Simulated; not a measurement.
# PtMn3NV2Zn6, r2SCAN: a self-consistent calculation at fixed positions

Program: an electronic-structure code (development build), plane waves with its own PAW datasets. The cell is a stack of two films. It was generated, and needn't be a real material.

## Input

Lengths are in Å, energies in eV and positions fractional. Keys for the starting density, mixing and convergence are left out.

```yaml
crystal:
  lattice:
    - [4.045521, -0.047489, -0.036789]
    - [-0.047489, 3.877414, 0.04069]
    - [-0.114411, 0.126544, 12.799998]
  atoms:
    - { symbol: Pt, position: [0.660719, 0.104855, 0.088638] }
    - { symbol: Mn, position: [0.649978, 0.588272, 0.257336] }
    - { symbol: Mn, position: [0.168243, 0.137844, 0.257427] }
    - { symbol: Mn, position: [0.15055, 0.598462, 0.096785] }
    - { symbol: "N", position: [0.219232, 0.619807, 0.24659] }
    - { symbol: V, position: [0.633845, 0.979639, 0.41554] }
    - { symbol: V, position: [0.656141, 0.907818, 0.729285] }
    - { symbol: Zn, position: [0.095223, 0.477087, 0.412324] }
    - { symbol: Zn, position: [0.134384, 0.425135, 0.738142] }
    - { symbol: Zn, position: [0.643433, 0.449618, 0.577831] }
    - { symbol: Zn, position: [0.64967, 0.477789, 0.882219] }
    - { symbol: Zn, position: [0.146123, 0.944013, 0.563103] }
    - { symbol: Zn, position: [0.11146, 0.967752, 0.880599] }
kpoints:
  mp_grid: { grid: [5, 5, 2], shift: [0.5, 0.5, 0.0] }
magnetization:
  spin_polarized: false
scf:
  occupations: { method: fermi_dirac, width: 0.0108 }
  lower_state_search: "off"
hamiltonian:
  pseudopotentials: { kind: paw }
  xc: r2scan
basis:
  ecutwfc: 500
```

## Result

- Free energy: -50416.1490 eV per cell, -3878.1653 eV per atom (its zero depends on the PAW datasets)
- Energy extrapolated to zero smearing: -50416.1460 eV per cell
- Valence electrons: 166
- k-points at the start of the run: 26
- Spin: not polarised

Electrons near each atom are the smooth valence density's integral over a sphere (radii in Å: Pt 1.40, Mn 1.40, N 1.02, V 1.40, Zn 1.40). The spheres may overlap, only waves up to 11 Å⁻¹ are summed, and the values aren't ionic charges.

| Atom | Electrons |
|---|---|
| Pt 1 | 16.76 |
| Mn 2 | 15.00 |
| Mn 3 | 14.91 |
| Mn 4 | 14.38 |
| N 5 | 5.14 |
| V 6 | 11.87 |
| V 7 | 11.91 |
| Zn 8 | 11.47 |
| Zn 9 | 11.33 |
| Zn 10 | 11.28 |
| Zn 11 | 11.17 |
| Zn 12 | 11.25 |
| Zn 13 | 11.17 |

Long-wave Fourier components of the smooth valence density, as its integral over the cell times exp(-iG·r), in electrons:

| h k l | d, Å | Re | Im |
|---|---|---|---|
| 0 0 1 | 12.796 | -1.70 | -14.2 |
| 0 0 2 | 6.398 | -15.9 | -4.67 |
| 0 0 3 | 4.266 | -11.1 | -1.93 |
| 1 0 0 | 4.044 | 3.25 | 1.61 |
| 0 1 0 | 3.876 | -4.76 | 0.39 |
| 1 0 -1 | 3.876 | 5.74 | 0.06 |
| 1 0 1 | 3.837 | -5.84 | 1.88 |
| 0 1 1 | 3.730 | -1.94 | 2.78 |
| 0 1 -1 | 3.689 | 1.74 | -5.21 |
| 1 0 -2 | 3.446 | 0.38 | 1.58 |
| 1 0 2 | 3.392 | -0.63 | 8.87 |
| 0 1 2 | 3.345 | 7.79 | -0.98 |
| 0 1 -2 | 3.286 | 7.82 | -0.95 |
| 0 0 4 | 3.199 | -5.05 | -12.7 |

This state isn't known to be the ground state.
